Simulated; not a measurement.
# BiBr4N, B3LYP: a self-consistent calculation at fixed positions

Program: an electronic-structure code (development build), plane waves with its own PAW datasets. The cell is a known structure type with other elements put in, at an estimated volume, with no exact symmetry. It was generated, and needn't be a real material.

## Input

Lengths are in Å, energies in eV and positions fractional. Keys for the starting density, mixing and convergence are left out.

```yaml
crystal:
  lattice:
    - [9.10981, 0.0, 0.0]
    - [0.019082, 9.113089, 0.0]
    - [-0.01325, -0.006988, 4.464643]
  atoms:
    - { symbol: Bi, position: [0.0, 0.0, 0.0] }
    - { symbol: Br, position: [0.075, 0.268, 0.07] }
    - { symbol: Br, position: [0.741, 0.071, 0.062] }
    - { symbol: Br, position: [0.266, 0.938, 0.061] }
    - { symbol: "N", position: [0.013, 0.003, 0.611] }
    - { symbol: Br, position: [0.934, 0.74, 0.06] }
kpoints:
  mp_grid: { grid: [1, 1, 3], shift: [0, 0, 0] }
magnetization:
  spin_polarized: false
scf:
  occupations: { method: methfessel_paxton, width: 0.0184 }
hamiltonian:
  pseudopotentials: { kind: paw }
  xc: b3lyp
basis:
  ecutwfc: 420
```

## Result

The hybrid ran on the mesh above. Its free energy and density were then corrected to a 2×2×4 mesh, by adding the change that a BLYP run showed between the two meshes.

- Free energy: -23965.4495 eV per cell, -3994.2416 eV per atom (its zero depends on the PAW datasets)
- Valence electrons: 48
- k-points at the start of the run: 2
- Spin: not polarised

Electrons near each atom are the smooth valence density's integral over a sphere (radii in Å: Bi 1.40, Br 1.40, N 1.02). The spheres may overlap, only waves up to 11 Å⁻¹ are summed, and the values aren't ionic charges.

| Atom | Electrons |
|---|---|
| Bi 1 | 13.56 |
| Br 2 | 6.02 |
| Br 3 | 6.08 |
| Br 4 | 6.04 |
| N 5 | 4.85 |
| Br 6 | 6.08 |

Long-wave Fourier components of the smooth valence density, as its integral over the cell times exp(-iG·r), in electrons:

| h k l | d, Å | Re | Im |
|---|---|---|---|
| 0 1 0 | 9.113 | 28.9 | -0.40 |
| 1 0 0 | 9.110 | 28.9 | -0.70 |
| 1 1 0 | 6.449 | 15.1 | -0.35 |
| 1 -1 0 | 6.436 | 15.7 | -0.33 |
| 0 2 0 | 4.556 | 11.8 | -0.05 |
| 2 0 0 | 4.555 | 11.4 | -0.62 |
| 0 0 1 | 4.465 | 24.5 | -4.49 |
| 1 2 0 | 4.079 | 12.7 | -0.37 |
| 2 1 0 | 4.078 | -1.36 | 0.44 |
| 1 -2 0 | 4.072 | -0.92 | -0.59 |
| 2 -1 0 | 4.071 | 12.8 | -0.69 |
| 1 0 -1 | 4.014 | 13.2 | 0.37 |
| 0 1 -1 | 4.012 | 13.6 | 0.06 |
| 0 1 1 | 4.007 | 13.0 | -0.09 |

This state isn't known to be the ground state.
